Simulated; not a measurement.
# VO3Ca, PBE +U: a self-consistent calculation at fixed positions

Program: an electronic-structure code (development build), plane waves with its own PAW datasets. The cell is a known structure type with other elements put in, at an estimated volume. It was generated, and needn't be a real material.

## Input

Lengths are in Å, energies in eV and positions fractional. Keys for the starting density, mixing and convergence are left out.

```yaml
crystal:
  lattice:
    - [3.98113438, 0.0, 0.0]
    - [0.0, 3.98113438, 0.0]
    - [0.0, 0.0, 3.98113438]
  atoms:
    - { symbol: V, position: [0.0, 0.0, 0.0], spin: 1.0 }
    - { symbol: O, position: [0.5, 0.0, 0.0] }
    - { symbol: O, position: [0.0, 0.5, 0.0] }
    - { symbol: O, position: [0.0, 0.0, 0.5] }
    - { symbol: Ca, position: [0.5, 0.5, 0.5] }
kpoints:
  mp_grid: { grid: [5, 5, 5], shift: [0.0, 0.0, 0.0] }
magnetization:
  spin_polarized: true
scf:
  occupations: { method: fermi_dirac }
hamiltonian:
  pseudopotentials: { kind: paw }
  xc: pbe
  hubbard:
    projectors: all-electron-ortho-atomic
    sites: [{ species: V, l: d, u_eff: 1.53 }]
basis:
  ecutwfc: 420
```

## Result

- Free energy: -6435.6234 eV per cell, -1287.1247 eV per atom (its zero depends on the PAW datasets)
- Energy extrapolated to zero smearing: -6435.6038 eV per cell
- Valence electrons: 41
- k-points at the start of the run: 63 (the crystal's symmetry wasn't imposed)
- Spin: collinear
- Total spin moment of the cell: about 1.0 μB

Electrons near each atom are the smooth valence density's integral over a sphere (radii in Å: V 1.40, O 0.95, Ca 1.40). The spheres may overlap, only waves up to 11 Å⁻¹ are summed, and the values aren't ionic charges. The spin moments are the program's own, from other spheres that don't overlap.

| Atom | Electrons | Spin moment, μB |
|---|---|---|
| V 1 | 12.82 | 0.91 |
| O 2 | 5.65 | -0.06 |
| O 3 | 5.65 | -0.06 |
| O 4 | 5.65 | -0.06 |
| Ca 5 | 8.27 | 0.00 |

Eigenvalues of the Hubbard occupation matrices (spin up; spin down):

- V 1 3d: 0.31 0.31 0.54 0.54 0.54; 0.16 0.16 0.16 0.28 0.28

Long-wave Fourier components of the smooth valence density, as the integral over the cell of the density times exp(-iG·r), in electrons:

| h k l | d, Å | Re | Im |
|---|---|---|---|
| 0 0 1 | 3.981 | 8.02 | 0.00 |
| 0 1 0 | 3.981 | 8.02 | 0.00 |
| 1 0 0 | 3.981 | 8.02 | 0.00 |
| 0 1 1 | 2.815 | 8.73 | 0.00 |
| 0 1 -1 | 2.815 | 8.73 | 0.00 |
| 1 0 1 | 2.815 | 8.73 | 0.00 |
| 1 0 -1 | 2.815 | 8.73 | 0.00 |
| 1 1 0 | 2.815 | 8.73 | 0.00 |
| 1 -1 0 | 2.815 | 8.73 | 0.00 |
| 1 1 1 | 2.299 | -8.51 | 0.00 |
| 1 1 -1 | 2.299 | -8.51 | 0.00 |
| 1 -1 1 | 2.299 | -8.51 | 0.00 |
| 1 -1 -1 | 2.299 | -8.51 | 0.00 |
| 0 0 2 | 1.991 | 18.1 | 0.00 |

This state isn't known to be the ground state.
